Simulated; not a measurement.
# C2Mo6, a composed functional: a self-consistent calculation at fixed positions

Program: an electronic-structure code (development build), plane waves with its own PAW datasets. The cell is a known structure type with other elements put in, at an estimated volume. It was generated, and needn't be a real material.

## Input

Lengths are in Å, energies in eV and positions fractional. Keys for the starting density, mixing and convergence are left out.

```yaml
crystal:
  lattice:
    - [4.6864871, 0.0, 0.0]
    - [0.0, 4.6864871, 0.0]
    - [0.0, 0.0, 4.6864871]
  atoms:
    - { symbol: C, position: [0.0, 0.0, 0.0] }
    - { symbol: C, position: [0.5, 0.5, 0.5] }
    - { symbol: Mo, position: [0.25, 0.0, 0.5] }
    - { symbol: Mo, position: [0.5, 0.75, 0.0] }
    - { symbol: Mo, position: [0.75, 0.0, 0.5] }
    - { symbol: Mo, position: [0.5, 0.25, 0.0] }
    - { symbol: Mo, position: [0.0, 0.5, 0.75] }
    - { symbol: Mo, position: [0.0, 0.5, 0.25] }
kpoints:
  mp_grid: { grid: [4, 4, 4], shift: [0.0, 0.0, 0.0] }
magnetization:
  spin_polarized: false
scf:
  occupations: { method: fermi_dirac }
  lower_state_search: "off"
hamiltonian:
  pseudopotentials: { kind: paw }
  xc: { exchange: r2scan, correlation: pbe }
basis:
  ecutwfc: 500
```

## Result

- Free energy: -30298.6255 eV per cell, -3787.3282 eV per atom (its zero depends on the PAW datasets)
- Energy extrapolated to zero smearing: -30298.5457 eV per cell
- Valence electrons: 92
- k-points at the start of the run: 10
- Spin: not polarised

Electrons near each atom are the smooth valence density's integral over a sphere (radii in Å: C 1.06, Mo 1.40). The spheres may overlap, only waves up to 11 Å⁻¹ are summed, and the values aren't ionic charges.

| Atom | Electrons |
|---|---|
| C 1 | 3.46 |
| C 2 | 3.46 |
| Mo 3 | 13.18 |
| Mo 4 | 13.18 |
| Mo 5 | 13.18 |
| Mo 6 | 13.18 |
| Mo 7 | 13.18 |
| Mo 8 | 13.18 |

Long-wave Fourier components of the smooth valence density, as its integral over the cell times exp(-iG·r), in electrons:

| h k l | d, Å | Re | Im |
|---|---|---|---|
| 0 1 1 | 3.314 | -12.1 | 0.00 |
| 0 1 -1 | 3.314 | -12.1 | 0.00 |
| 1 0 1 | 3.314 | -12.1 | 0.00 |
| 1 0 -1 | 3.314 | -12.1 | 0.00 |
| 1 1 0 | 3.314 | -12.1 | 0.00 |
| 1 -1 0 | 3.314 | -12.1 | 0.00 |
| 0 0 2 | 2.343 | 14.8 | 0.00 |
| 0 2 0 | 2.343 | 14.8 | 0.00 |
| 2 0 0 | 2.343 | 14.8 | 0.00 |
| 0 1 2 | 2.096 | 18.8 | 0.00 |
| 0 1 -2 | 2.096 | 18.8 | 0.00 |
| 0 2 1 | 2.096 | -18.8 | 0.00 |
| 0 2 -1 | 2.096 | -18.8 | 0.00 |
| 1 0 2 | 2.096 | -18.8 | 0.00 |

This state isn't known to be the ground state.
